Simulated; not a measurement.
# N2Nb2Cr2, PBE +U with spin-orbit coupling: a self-consistent calculation at fixed positions

Program: an electronic-structure code (development build), plane waves with its own PAW datasets. The cell is strained, with displaced atoms. It was generated, and needn't be a real material.

## Input

Lengths are in Å, energies in eV and positions fractional. Keys for the starting density, mixing and convergence are left out.

```yaml
crystal:
  lattice:
    - [3.087738, 0.002225, 0.014234]
    - [0.002225, 3.153, -0.000406]
    - [0.03464, -0.000987, 7.37693]
  atoms:
    - { symbol: "N", position: [0.956836, 0.516765, 0.361628] }
    - { symbol: "N", position: [0.533715, 0.992163, 0.657328] }
    - { symbol: Nb, position: [7.0e-05, 0.466543, 0.665757], spin: 1, spin_axis: [0.0047, -0.00013, 0.99999] }
    - { symbol: Nb, position: [0.557341, 0.959351, 0.334984], spin: -1, spin_axis: [0.0047, -0.00013, 0.99999] }
    - { symbol: Cr, position: [0.992324, 0.463365, 0.106159], spin: 3, spin_axis: [0.0047, -0.00013, 0.99999] }
    - { symbol: Cr, position: [0.547283, 0.031847, 0.912719], spin: -3, spin_axis: [0.0047, -0.00013, 0.99999] }
kpoints:
  mp_grid: { grid: [6, 6, 3], shift: [0.5, 0.5, 0.0] }
magnetization:
  noncollinear: true
  spin_orbit: true
scf:
  occupations: { method: fermi_dirac }
hamiltonian:
  pseudopotentials: { kind: paw_fr }
  xc: pbe
  hubbard:
    projectors: all-electron-ortho-atomic
    sites:
      - { species: Cr, l: d, u_eff: 6.41 }
      - { species: Nb, l: d, u_eff: 1.46 }
basis:
  ecutwfc: 420
```

## Result

- Free energy: -16621.2707 eV per cell, -2770.2118 eV per atom (its zero depends on the PAW datasets)
- Energy extrapolated to zero smearing: -16621.2196 eV per cell
- Valence electrons: 64
- k-points at the start of the run: 108
- Spin: spinor wavefunctions
- Total spin moment of the cell: about (0.0, 0.0, -0.1) μB

Electrons near each atom are the smooth valence density's integral over a sphere (radii in Å: N 1.02, Nb 1.40, Cr 1.40). The spheres may overlap, only waves up to 11 Å⁻¹ are summed, and the values aren't ionic charges. The spin moments are the program's own, under a smooth weight round each atom that overlaps its neighbours', so an atom can show some of a neighbour's spin and they needn't add up to the total.

| Atom | Electrons | Spin moment (x, y, z), μB |
|---|---|---|
| N 1 | 5.23 | 0.01, -0.02, 0.15 |
| N 2 | 5.11 | -0.01, 0.03, -0.18 |
| Nb 3 | 11.64 | 0.02, -0.04, 0.28 |
| Nb 4 | 11.89 | -0.02, 0.04, -0.33 |
| Cr 5 | 13.90 | 0.19, -0.46, 3.30 |
| Cr 6 | 13.84 | -0.20, 0.48, -3.33 |

Eigenvalues of the Hubbard occupation matrices (spin and orbital together):

- Nb 3 4d: 0.32 0.33 0.34 0.34 0.37 0.40 0.41 0.44 0.52 0.58
- Nb 4 4d: 0.29 0.34 0.35 0.36 0.38 0.40 0.41 0.44 0.47 0.66
- Cr 5 3d: 0.06 0.07 0.09 0.09 0.12 0.79 0.93 0.94 0.95 0.95
- Cr 6 3d: 0.05 0.07 0.08 0.08 0.12 0.78 0.94 0.94 0.95 0.96

Long-wave Fourier components of the smooth valence density, as the integral over the cell of the density times exp(-iG·r), in electrons:

| h k l | d, Å | Re | Im |
|---|---|---|---|
| 0 0 1 | 7.377 | 4.07 | -0.91 |
| 0 0 2 | 3.688 | -2.84 | -0.60 |
| 0 1 0 | 3.153 | 0.03 | -3.30 |
| 1 0 0 | 3.088 | 0.80 | 7.52 |
| 0 1 -1 | 2.900 | -1.45 | -8.33 |
| 0 1 1 | 2.899 | 3.40 | 0.88 |
| 1 0 1 | 2.858 | 0.22 | -4.08 |
| 1 0 -1 | 2.839 | -1.68 | 5.11 |
| 0 0 3 | 2.459 | 11.7 | -0.28 |
| 0 1 -2 | 2.397 | 3.78 | -19.2 |
| 0 1 2 | 2.396 | -1.44 | 16.5 |
| 1 0 2 | 2.378 | -4.65 | -18.0 |
| 1 0 -2 | 2.357 | 2.26 | 17.6 |
| 1 1 0 | 2.208 | -27.2 | 1.02 |

This state isn't known to be the ground state.
